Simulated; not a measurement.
# I2O8Rb2, a composed functional: a self-consistent calculation at fixed positions

Program: an electronic-structure code (development build), plane waves with its own PAW datasets. The cell is strained, with displaced atoms. It was generated, and needn't be a real material.

## Input

Lengths are in Å, energies in eV and positions fractional. Keys for the starting density, mixing and convergence are left out.

```yaml
crystal:
  lattice:
    - [-0.070371, 5.905961, 0.025292]
    - [5.949571, -0.070371, -0.008678]
    - [2.949159, 2.889935, -6.435204]
  atoms:
    - { symbol: I, position: [0.877902, 0.616725, 0.748233] }
    - { symbol: I, position: [0.131574, 0.363756, 0.253059] }
    - { symbol: O, position: [0.25395, 0.181454, 0.417446] }
    - { symbol: O, position: [0.688718, 0.342681, 0.89333] }
    - { symbol: O, position: [0.831644, 0.43511, 0.393652] }
    - { symbol: O, position: [0.912882, 0.755194, 0.904715] }
    - { symbol: O, position: [0.729455, 0.815608, 0.587145] }
    - { symbol: O, position: [0.333813, 0.658362, 0.093638] }
    - { symbol: O, position: [0.171968, 0.572249, 0.587387] }
    - { symbol: O, position: [0.093539, 0.227039, 0.097391] }
    - { symbol: Rb, position: [0.369011, 0.114419, 0.753914] }
    - { symbol: Rb, position: [0.632026, 0.880873, 0.251574] }
kpoints:
  mp_grid: { grid: [4, 4, 3], shift: [0.5, 0.5, 0.5] }
magnetization:
  spin_polarized: false
scf:
  occupations: { method: fermi_dirac }
  lower_state_search: "off"
hamiltonian:
  pseudopotentials: { kind: paw }
  xc: { exchange: r2scan, correlation: pbe }
basis:
  ecutwfc: 500
```

## Result

- Free energy: -26147.0410 eV per cell, -2178.9201 eV per atom (its zero depends on the PAW datasets)
- Energy extrapolated to zero smearing: -26147.0410 eV per cell
- Valence electrons: 100
- k-points at the start of the run: 24
- Spin: not polarised

Electrons near each atom are the smooth valence density's integral over a sphere (radii in Å: I 1.40, O 0.95, Rb 1.40). The spheres may overlap, only waves up to 11 Å⁻¹ are summed, and the values aren't ionic charges.

| Atom | Electrons |
|---|---|
| I 1 | 16.92 |
| I 2 | 16.79 |
| O 3 | 5.83 |
| O 4 | 5.92 |
| O 5 | 5.67 |
| O 6 | 5.78 |
| O 7 | 5.69 |
| O 8 | 5.76 |
| O 9 | 5.71 |
| O 10 | 5.79 |
| Rb 11 | 7.48 |
| Rb 12 | 7.48 |

Long-wave Fourier components of the smooth valence density, as the integral over the cell of the density times exp(-iG·r), in electrons:

| h k l | d, Å | Re | Im |
|---|---|---|---|
| 0 0 1 | 6.443 | -0.93 | -0.10 |
| 0 1 1 | 5.407 | -18.4 | -1.08 |
| 0 1 0 | 5.395 | -19.7 | -0.59 |
| 1 0 0 | 5.385 | 18.9 | -0.46 |
| 1 0 1 | 5.351 | -19.1 | 0.46 |
| 1 -1 0 | 4.241 | 2.18 | 0.14 |
| 1 1 1 | 4.142 | 2.63 | -0.40 |
| 1 -1 -1 | 3.556 | -35.7 | 2.08 |
| 1 -1 1 | 3.529 | 35.3 | -3.26 |
| 1 1 0 | 3.490 | -36.2 | -2.20 |
| 1 0 -1 | 3.488 | 16.2 | 0.19 |
| 0 1 2 | 3.487 | 16.1 | 0.96 |
| 0 1 -1 | 3.478 | 16.8 | 0.84 |
| 1 1 2 | 3.478 | 33.2 | 0.81 |

This state isn't known to be the ground state.
